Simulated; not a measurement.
# O4Al2Rb2, PBE: a self-consistent calculation at fixed positions

Program: an electronic-structure code (development build), plane waves with its own PAW datasets. The cell is a known structure type with other elements put in, at an estimated volume. It was generated, and needn't be a real material.

## Input

Lengths are in Å, energies in eV and positions fractional. Keys for the starting density, mixing and convergence are left out.

```yaml
crystal:
  lattice:
    - [0.0, 3.967519, 3.967519]
    - [3.967519, 0.0, 3.967519]
    - [3.967519, 3.967519, 0.0]
  atoms:
    - { symbol: O, position: [0.125, 0.125, 0.125] }
    - { symbol: O, position: [0.625, 0.125, 0.125] }
    - { symbol: O, position: [0.125, 0.125, 0.625] }
    - { symbol: O, position: [0.125, 0.625, 0.125] }
    - { symbol: Al, position: [0.0, 0.0, 0.0] }
    - { symbol: Al, position: [0.25, 0.25, 0.25] }
    - { symbol: Rb, position: [0.5, 0.5, 0.5] }
    - { symbol: Rb, position: [0.75, 0.75, 0.75] }
kpoints:
  mp_grid: { grid: [4, 4, 4], shift: [0.0, 0.0, 0.0] }
magnetization:
  spin_polarized: false
scf:
  occupations: { method: tetrahedron }
  lower_state_search: "off"
hamiltonian:
  pseudopotentials: { kind: paw }
  xc: pbe
basis:
  ecutwfc: 420
```

## Result

- Free energy: -9889.3321 eV per cell, -1236.1665 eV per atom (its zero depends on the PAW datasets)
- Valence electrons: 48
- k-points at the start of the run: 8
- Spin: not polarised

Electrons near each atom are the smooth valence density's integral over a sphere (radii in Å: O 0.95, Al 1.40, Rb 1.40). The spheres may overlap, only waves up to 11 Å⁻¹ are summed, and the values aren't ionic charges.

| Atom | Electrons |
|---|---|
| O 1 | 5.85 |
| O 2 | 5.85 |
| O 3 | 5.85 |
| O 4 | 5.85 |
| Al 5 | 5.04 |
| Al 6 | 5.04 |
| Rb 7 | 7.47 |
| Rb 8 | 7.47 |

Long-wave Fourier components of the smooth valence density, as its integral over the cell times exp(-iG·r), in electrons:

| h k l | d, Å | Re | Im |
|---|---|---|---|
| 0 0 1 | 4.581 | 3.03 | -3.03 |
| 0 1 0 | 4.581 | 3.03 | -3.03 |
| 1 0 0 | 4.581 | 3.03 | -3.03 |
| 1 1 1 | 4.581 | 3.03 | 3.03 |
| 0 1 -1 | 2.805 | 8.17 | 0.00 |
| 1 0 -1 | 2.805 | 8.17 | 0.00 |
| 1 1 2 | 2.805 | 8.17 | 0.00 |
| 1 2 1 | 2.805 | 8.17 | 0.00 |
| 1 -1 0 | 2.805 | 8.17 | 0.00 |
| 2 1 1 | 2.805 | 8.17 | 0.00 |
| 0 1 2 | 2.393 | -8.22 | -8.22 |
| 0 2 1 | 2.393 | -8.22 | -8.22 |
| 1 0 2 | 2.393 | -8.22 | -8.22 |
| 1 1 -1 | 2.393 | -8.22 | 8.22 |

This state isn't known to be the ground state.
